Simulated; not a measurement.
# Ga4Cu2Fe4, r2SCAN: a self-consistent calculation at fixed positions

Program: an electronic-structure code (development build), plane waves with its own PAW datasets. The cell is a known structure type with other elements put in, then strained and with its atoms displaced. It was generated, and needn't be a real material.

## Input

Lengths are in Å, energies in eV and positions fractional. Keys for the starting density, mixing and convergence are left out.

```yaml
crystal:
  lattice:
    - [4.953844, -0.017683, -0.019619]
    - [-0.014102, 3.864437, 0.034576]
    - [-0.026709, 0.059024, 6.679732]
  atoms:
    - { symbol: Ga, position: [0.307807, 0.580935, 0.775867] }
    - { symbol: Ga, position: [0.767633, 0.464671, 0.174867] }
    - { symbol: Cu, position: [0.926398, 0.989405, 0.043217] }
    - { symbol: Cu, position: [0.497448, 0.062191, 0.993299] }
    - { symbol: Fe, position: [0.225166, 0.510099, 0.16809] }
    - { symbol: Fe, position: [0.756899, 0.488848, 0.888927] }
    - { symbol: Fe, position: [0.065405, 0.440894, 0.499352] }
    - { symbol: Fe, position: [0.49763, 0.452127, 0.522246] }
    - { symbol: Ga, position: [0.257195, 0.028211, 0.387505] }
    - { symbol: Ga, position: [0.746494, 0.977388, 0.615874] }
kpoints:
  mp_grid: { grid: [4, 5, 3], shift: [0.0, 0.0, 0.5] }
magnetization:
  spin_polarized: false
scf:
  occupations: { method: fermi_dirac }
  lower_state_search: "off"
hamiltonian:
  pseudopotentials: { kind: paw }
  xc: r2scan
basis:
  ecutwfc: 500
```

## Result

- Free energy: -46359.0657 eV per cell, -4635.9066 eV per atom (its zero depends on the PAW datasets)
- Energy extrapolated to zero smearing: -46358.8966 eV per cell
- Valence electrons: 154
- k-points at the start of the run: 31
- Spin: not polarised

Electrons near each atom are the smooth valence density's integral over a sphere (radii in Å: Ga 1.40, Cu 1.40, Fe 1.40). The spheres may overlap, only waves up to 11 Å⁻¹ are summed, and the values aren't ionic charges.

| Atom | Electrons |
|---|---|
| Ga 1 | 12.76 |
| Ga 2 | 13.31 |
| Cu 3 | 19.22 |
| Cu 4 | 19.09 |
| Fe 5 | 16.08 |
| Fe 6 | 16.59 |
| Fe 7 | 16.57 |
| Fe 8 | 16.66 |
| Ga 9 | 12.86 |
| Ga 10 | 12.26 |

Long-wave Fourier components of the smooth valence density, as its integral over the cell times exp(-iG·r), in electrons:

| h k l | d, Å | Re | Im |
|---|---|---|---|
| 0 0 1 | 6.679 | 13.6 | -4.09 |
| 1 0 0 | 4.954 | -3.66 | 2.39 |
| 1 0 -1 | 3.994 | 13.3 | 31.6 |
| 1 0 1 | 3.964 | -11.9 | 6.75 |
| 0 1 0 | 3.864 | -18.4 | -11.4 |
| 0 1 1 | 3.370 | 10.1 | 0.94 |
| 0 0 2 | 3.339 | 36.0 | -13.1 |
| 0 1 -1 | 3.319 | 22.6 | 5.06 |
| 1 -1 0 | 3.057 | -2.80 | 4.99 |
| 1 1 0 | 3.036 | 2.19 | 13.7 |
| 1 -1 -1 | 2.800 | 0.33 | -10.5 |
| 1 0 -2 | 2.779 | -12.3 | 18.0 |
| 1 1 1 | 2.774 | -3.72 | 6.92 |
| 1 -1 1 | 2.760 | -17.1 | -10.3 |

This state isn't known to be the ground state.
